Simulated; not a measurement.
# Te4Th2I4, LDA: a self-consistent calculation at fixed positions

Program: an electronic-structure code (development build), plane waves with its own PAW datasets. The cell is strained, with displaced atoms. It was generated, and needn't be a real material.

## Input

Lengths are in Å, energies in eV and positions fractional. Keys for the starting density, mixing and convergence are left out.

```yaml
crystal:
  lattice:
    - [7.617585, -0.038384, 0.035453]
    - [3.844796, -7.123639, 0.068776]
    - [2.760709, 0.037203, -7.088618]
  atoms:
    - { symbol: Te, position: [0.101853, 0.996598, 0.649158] }
    - { symbol: Te, position: [0.862275, 0.02276, 0.349559] }
    - { symbol: Th, position: [0.127706, 0.721541, 0.991838] }
    - { symbol: Th, position: [0.837248, 0.286404, 0.985409] }
    - { symbol: Te, position: [0.663792, 0.983231, 0.138093] }
    - { symbol: Te, position: [0.315391, 0.00565, 0.869693] }
    - { symbol: I, position: [0.415135, 0.559473, 0.291731] }
    - { symbol: I, position: [0.985539, 0.598872, 0.789688] }
    - { symbol: I, position: [0.523418, 0.460489, 0.772489] }
    - { symbol: I, position: [0.019138, 0.408587, 0.235607] }
kpoints:
  mp_grid: { grid: [3, 3, 3], shift: [0.0, 0.5, 0.5] }
magnetization:
  spin_polarized: false
scf:
  occupations: { method: fermi_dirac }
  lower_state_search: "off"
hamiltonian:
  pseudopotentials: { kind: paw }
  xc: lda
basis:
  ecutwfc: 420
```

## Result

- Free energy: -82484.9110 eV per cell, -8248.4911 eV per atom (its zero depends on the PAW datasets)
- Energy extrapolated to zero smearing: -82484.9070 eV per cell
- Valence electrons: 156
- k-points at the start of the run: 14
- Spin: not polarised

Electrons near each atom are the smooth valence density's integral over a sphere (radii in Å: Te 1.40, Th 1.40, I 1.40). The spheres may overlap, only waves up to 11 Å⁻¹ are summed, and the values aren't ionic charges.

| Atom | Electrons |
|---|---|
| Te 1 | 14.16 |
| Te 2 | 14.13 |
| Th 3 | 8.75 |
| Th 4 | 8.54 |
| Te 5 | 14.19 |
| Te 6 | 14.16 |
| I 7 | 15.11 |
| I 8 | 15.28 |
| I 9 | 15.25 |
| I 10 | 15.13 |

Long-wave Fourier components of the smooth valence density, as its integral over the cell times exp(-iG·r), in electrons:

| h k l | d, Å | Re | Im |
|---|---|---|---|
| 0 1 0 | 7.104 | -1.08 | 1.80 |
| 0 0 1 | 7.101 | 24.4 | 0.61 |
| 1 1 0 | 6.396 | 22.3 | 5.61 |
| 1 0 0 | 6.322 | 20.4 | -3.24 |
| 1 1 1 | 5.740 | 1.55 | 4.62 |
| 1 0 1 | 5.739 | 16.9 | 2.45 |
| 0 1 -1 | 5.058 | 3.77 | 1.76 |
| 0 1 1 | 4.986 | -10.4 | 0.54 |
| 1 1 -1 | 4.145 | -31.6 | -4.17 |
| 1 0 -1 | 4.105 | -21.6 | -0.13 |
| 1 2 0 | 3.968 | -16.6 | -4.86 |
| 1 -1 0 | 3.915 | -4.03 | 5.73 |
| 1 2 1 | 3.780 | 25.2 | -5.03 |
| 1 -1 1 | 3.779 | 29.6 | -1.35 |

This state isn't known to be the ground state.
